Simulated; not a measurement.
# Tl2Ta, a composed functional with spin-orbit coupling: a self-consistent calculation at fixed positions

Program: an electronic-structure code (development build), plane waves with its own PAW datasets. The cell is a known structure type with other elements put in, at an estimated volume. It was generated, and needn't be a real material.

## Input

Lengths are in Å, energies in eV and positions fractional. Keys for the starting density, mixing and convergence are left out.

```yaml
crystal:
  lattice:
    - [4.734043, 0.0, 0.0]
    - [-2.367022, 4.099806, 0.0]
    - [0.0, 0.0, 3.483721]
  atoms:
    - { symbol: Tl, position: [0.3333, 0.6667, 0.45] }
    - { symbol: Tl, position: [0.6667, 0.3333, 0.55] }
    - { symbol: Ta, position: [0.0, 0.0, 0.0] }
kpoints:
  mp_grid: { grid: [3, 3, 3], shift: [0, 0, 0] }
magnetization:
  noncollinear: true
  spin_orbit: true
scf:
  occupations: { method: fermi_dirac }
hamiltonian:
  pseudopotentials: { kind: paw_fr }
  xc:
    exchange: pbe
    correlation: pbe
    exx: { coeff: 0.319, omega: 0.332 }
basis:
  ecutwfc: 420
```

## Result

The hybrid ran on the mesh above. Its free energy and density were then corrected to a 5×5×5 mesh, by adding the change that a PBE run showed between the two meshes.

- Free energy: -32830.6035 eV per cell, -10943.5345 eV per atom (its zero depends on the PAW datasets)
- Valence electrons: 39
- k-points at the start of the run: 10
- Spin: spinor wavefunctions, with every site's spin moment under 0.01 μB

Electrons near each atom are the smooth valence density's integral over a sphere (radii in Å: Tl 1.40, Ta 1.40). The spheres may overlap, only waves up to 11 Å⁻¹ are summed, and the values aren't ionic charges.

| Atom | Electrons |
|---|---|
| Tl 1 | 11.51 |
| Tl 2 | 11.51 |
| Ta 3 | 10.81 |

Long-wave Fourier components of the smooth valence density, as its integral over the cell times exp(-iG·r), in electrons:

| h k l | d, Å | Re | Im |
|---|---|---|---|
| 0 1 0 | 4.100 | -0.35 | 0.00 |
| 1 0 0 | 4.100 | -0.35 | 0.00 |
| 1 -1 0 | 4.100 | -0.36 | 0.00 |
| 0 0 1 | 3.484 | -7.65 | 0.00 |
| 0 1 1 | 2.655 | 14.3 | 0.00 |
| 0 1 -1 | 2.655 | 7.90 | 0.00 |
| 1 0 1 | 2.655 | 7.90 | 0.00 |
| 1 0 -1 | 2.655 | 14.3 | 0.00 |
| 1 -1 1 | 2.655 | 14.3 | 0.00 |
| 1 -1 -1 | 2.655 | 7.90 | 0.00 |
| 1 1 0 | 2.367 | 14.8 | 0.00 |
| 2 -1 0 | 2.367 | 14.8 | 0.00 |
| 1 -2 0 | 2.367 | 14.8 | 0.00 |
| 0 2 0 | 2.050 | -0.28 | 0.00 |

A later search on this cell and these settings reached a lower state, so the state above isn't the ground state.
